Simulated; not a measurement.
# ITmO4Bi2, a composed functional: a self-consistent calculation at fixed positions

Program: an electronic-structure code (development build), plane waves with its own PAW datasets. The cell matches entry 1526553 of the Crystallography Open Database, at 0.999 times its volume per atom.

## Input

Lengths are in Å, energies in eV and positions fractional. Keys for the starting density, mixing and convergence are left out.

```yaml
crystal:
  lattice:
    - [3.881911, 0.0, 0.0]
    - [0.0, 3.881911, 0.0]
    - [0.0, 0.0, 9.550827]
  atoms:
    - { symbol: I, position: [0.0, 0.0, 0.5] }
    - { symbol: Tm, position: [0.0, 0.0, 0.0] }
    - { symbol: O, position: [0.5, 0.0, 0.862] }
    - { symbol: O, position: [0.0, 0.5, 0.862] }
    - { symbol: O, position: [0.5, 0.0, 0.138] }
    - { symbol: O, position: [0.0, 0.5, 0.138] }
    - { symbol: Bi, position: [0.5, 0.5, 0.7423] }
    - { symbol: Bi, position: [0.5, 0.5, 0.2577] }
kpoints:
  mp_grid: { grid: [5, 5, 2], shift: [0.5, 0.5, 0.5] }
magnetization:
  spin_polarized: false
scf:
  occupations: { method: gaussian, width: 0.1756 }
  lower_state_search: "off"
hamiltonian:
  pseudopotentials: { kind: paw }
  xc:
    exchange: { pbe: { weight: 1.0, kappa: 0.512, mu: 0.2695 } }
    correlation: lyp
basis:
  ecutwfc: 420
```

## Result

- Free energy: -47654.1197 eV per cell, -5956.7650 eV per atom (its zero depends on the PAW datasets)
- Energy extrapolated to zero smearing: -47653.9949 eV per cell
- Valence electrons: 94
- k-points at the start of the run: 6
- Spin: not polarised

Electrons near each atom are the smooth valence density's integral over a sphere (radii in Å: I 1.40, Tm 1.40, O 0.95, Bi 1.40). The spheres may overlap, only waves up to 11 Å⁻¹ are summed, and the values aren't ionic charges.

| Atom | Electrons |
|---|---|
| I 1 | 15.15 |
| Tm 2 | 20.94 |
| O 3 | 5.69 |
| O 4 | 5.69 |
| O 5 | 5.69 |
| O 6 | 5.69 |
| Bi 7 | 12.74 |
| Bi 8 | 12.74 |

Long-wave Fourier components of the smooth valence density, as its integral over the cell times exp(-iG·r), in electrons:

| h k l | d, Å | Re | Im |
|---|---|---|---|
| 0 0 1 | 9.551 | 19.7 | 0.00 |
| 0 0 2 | 4.775 | 7.13 | 0.00 |
| 0 1 0 | 3.882 | 10.6 | 0.00 |
| 1 0 0 | 3.882 | 10.6 | 0.00 |
| 0 1 1 | 3.596 | 6.59 | 0.00 |
| 0 1 -1 | 3.596 | 6.59 | 0.00 |
| 1 0 1 | 3.596 | 6.59 | 0.00 |
| 1 0 -1 | 3.596 | 6.59 | 0.00 |
| 0 0 3 | 3.184 | -8.08 | 0.00 |
| 0 1 2 | 3.012 | 41.6 | 0.00 |
| 0 1 -2 | 3.012 | 41.6 | 0.00 |
| 1 0 2 | 3.012 | 41.6 | 0.00 |
| 1 0 -2 | 3.012 | 41.6 | 0.00 |
| 1 1 0 | 2.745 | 21.3 | 0.00 |

This state isn't known to be the ground state.
